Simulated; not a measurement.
# Ni2S2, r2SCAN: a self-consistent calculation at fixed positions

Program: an electronic-structure code (development build), plane waves with its own PAW datasets. The cell is a known structure type with other elements put in, at an estimated volume. It was generated, and needn't be a real material.

## Input

Lengths are in Å, energies in eV and positions fractional. Keys for the starting density, mixing and convergence are left out.

```yaml
crystal:
  lattice:
    - [3.662398, 0.0, 0.0]
    - [0.0, 3.662398, 0.0]
    - [0.0, 0.0, 5.006366]
  atoms:
    - { symbol: Ni, position: [0.75, 0.25, 0.0], spin: 2.0 }
    - { symbol: Ni, position: [0.25, 0.75, 0.0], spin: 2.0 }
    - { symbol: S, position: [0.25, 0.25, 0.2523] }
    - { symbol: S, position: [0.75, 0.75, 0.7477] }
kpoints:
  mp_grid: { grid: [5, 5, 4], shift: [0.5, 0.5, 0.5] }
magnetization:
  spin_polarized: true
scf:
  occupations: { method: fermi_dirac, width: 0.117 }
hamiltonian:
  pseudopotentials: { kind: paw }
  xc: r2scan
basis:
  ecutwfc: 500
```

## Result

- Free energy: -13503.6049 eV per cell, -3375.9012 eV per atom (its zero depends on the PAW datasets)
- Energy extrapolated to zero smearing: -13503.5007 eV per cell
- Valence electrons: 48
- k-points at the start of the run: 12
- Spin: collinear
- Total spin moment of the cell: about 0.8 μB

Electrons near each atom are the smooth valence density's integral over a sphere (radii in Å: Ni 1.38, S 1.32). The spheres may overlap, only waves up to 11 Å⁻¹ are summed, and the values aren't ionic charges. The spin moments are the program's own, from other spheres that don't overlap.

| Atom | Electrons | Spin moment, μB |
|---|---|---|
| Ni 1 | 18.15 | 0.30 |
| Ni 2 | 18.15 | 0.30 |
| S 3 | 5.51 | 0.06 |
| S 4 | 5.51 | 0.06 |

Long-wave Fourier components of the smooth valence density, as the integral over the cell of the density times exp(-iG·r), in electrons:

| h k l | d, Å | Re | Im |
|---|---|---|---|
| 0 0 1 | 5.006 | 31.9 | 0.00 |
| 0 1 1 | 2.956 | -5.00 | 0.00 |
| 0 1 -1 | 2.956 | 5.00 | 0.00 |
| 1 0 1 | 2.956 | -5.00 | 0.00 |
| 1 0 -1 | 2.956 | 5.00 | 0.00 |
| 1 1 0 | 2.590 | 21.3 | 0.00 |
| 1 -1 0 | 2.590 | -21.3 | 0.00 |
| 0 0 2 | 2.503 | 21.2 | 0.00 |
| 1 1 1 | 2.300 | 23.3 | 0.00 |
| 1 1 -1 | 2.300 | 23.3 | 0.00 |
| 1 -1 1 | 2.300 | -23.3 | 0.00 |
| 1 -1 -1 | 2.300 | -23.3 | 0.00 |
| 0 1 2 | 2.067 | -0.09 | 0.00 |
| 0 1 -2 | 2.067 | 0.09 | 0.00 |

This state isn't known to be the ground state.
